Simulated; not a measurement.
# Ga6Tl2H6, a composed functional: a self-consistent calculation at fixed positions

Program: an electronic-structure code (development build), plane waves with its own PAW datasets. The cell is a known structure type with other elements put in, then strained and with its atoms displaced. It was generated, and needn't be a real material.

## Input

Lengths are in Å, energies in eV and positions fractional. Keys for the starting density, mixing and convergence are left out.

```yaml
crystal:
  lattice:
    - [-0.042261, 4.840406, 4.889201]
    - [4.80283, 0.01216, 4.83478]
    - [4.808336, 4.791491, 0.006654]
  atoms:
    - { symbol: Ga, position: [0.865166, 0.130449, 0.142745] }
    - { symbol: Ga, position: [0.17284, 0.876091, 0.110498] }
    - { symbol: Ga, position: [0.147774, 0.857388, 0.863735] }
    - { symbol: Ga, position: [0.849309, 0.139093, 0.867737] }
    - { symbol: Ga, position: [0.149376, 0.165149, 0.858156] }
    - { symbol: Ga, position: [0.879807, 0.874741, 0.141269] }
    - { symbol: Tl, position: [0.251561, 0.236445, 0.261633] }
    - { symbol: Tl, position: [0.758084, 0.76387, 0.710798] }
    - { symbol: H, position: [0.742793, 0.251085, 0.260089] }
    - { symbol: H, position: [0.275813, 0.715498, 0.266361] }
    - { symbol: H, position: [0.266537, 0.746015, 0.721989] }
    - { symbol: H, position: [0.761945, 0.263559, 0.715007] }
    - { symbol: H, position: [0.270402, 0.266387, 0.73693] }
    - { symbol: H, position: [0.726865, 0.739792, 0.267565] }
kpoints:
  mp_grid: { grid: [3, 3, 3], shift: [0.0, 0.0, 0.5] }
magnetization:
  spin_polarized: false
scf:
  occupations: { method: gaussian, width: 0.1698 }
  lower_state_search: "off"
hamiltonian:
  pseudopotentials: { kind: paw }
  xc: { exchange: b88, correlation: lda }
basis:
  ecutwfc: 420
```

## Result

- Free energy: -46184.7605 eV per cell, -3298.9115 eV per atom (its zero depends on the PAW datasets)
- Energy extrapolated to zero smearing: -46184.7605 eV per cell
- Valence electrons: 110
- k-points at the start of the run: 14
- Spin: not polarised

Electrons near each atom are the smooth valence density's integral over a sphere (radii in Å: Ga 1.40, Tl 1.40, H 0.66). The spheres may overlap, only waves up to 11 Å⁻¹ are summed, and the values aren't ionic charges.

| Atom | Electrons |
|---|---|
| Ga 1 | 15.81 |
| Ga 2 | 15.22 |
| Ga 3 | 14.91 |
| Ga 4 | 14.84 |
| Ga 5 | 14.64 |
| Ga 6 | 15.83 |
| Tl 7 | 11.15 |
| Tl 8 | 11.15 |
| H 9 | 1.04 |
| H 10 | 0.90 |
| H 11 | 0.94 |
| H 12 | 1.00 |
| H 13 | 1.14 |
| H 14 | 0.79 |

Long-wave Fourier components of the smooth valence density, as its integral over the cell times exp(-iG·r), in electrons:

| h k l | d, Å | Re | Im |
|---|---|---|---|
| 1 0 0 | 5.635 | 41.8 | -2.83 |
| 1 1 1 | 5.570 | 43.7 | -4.11 |
| 0 0 1 | 5.559 | 41.8 | 0.53 |
| 0 1 0 | 5.551 | 45.9 | -1.93 |
| 1 1 0 | 4.858 | 22.3 | -1.23 |
| 0 1 1 | 4.826 | 23.0 | -3.95 |
| 1 0 1 | 4.809 | 22.3 | -4.27 |
| 1 0 -1 | 3.441 | 25.7 | -4.23 |
| 2 1 1 | 3.440 | 23.6 | 1.13 |
| 1 -1 0 | 3.420 | 25.0 | 0.97 |
| 1 2 1 | 3.407 | 26.9 | 0.42 |
| 0 1 -1 | 3.397 | 28.3 | 0.37 |
| 1 1 2 | 3.394 | 26.9 | -2.23 |
| 2 1 0 | 2.945 | 1.21 | 3.17 |

This state isn't known to be the ground state.
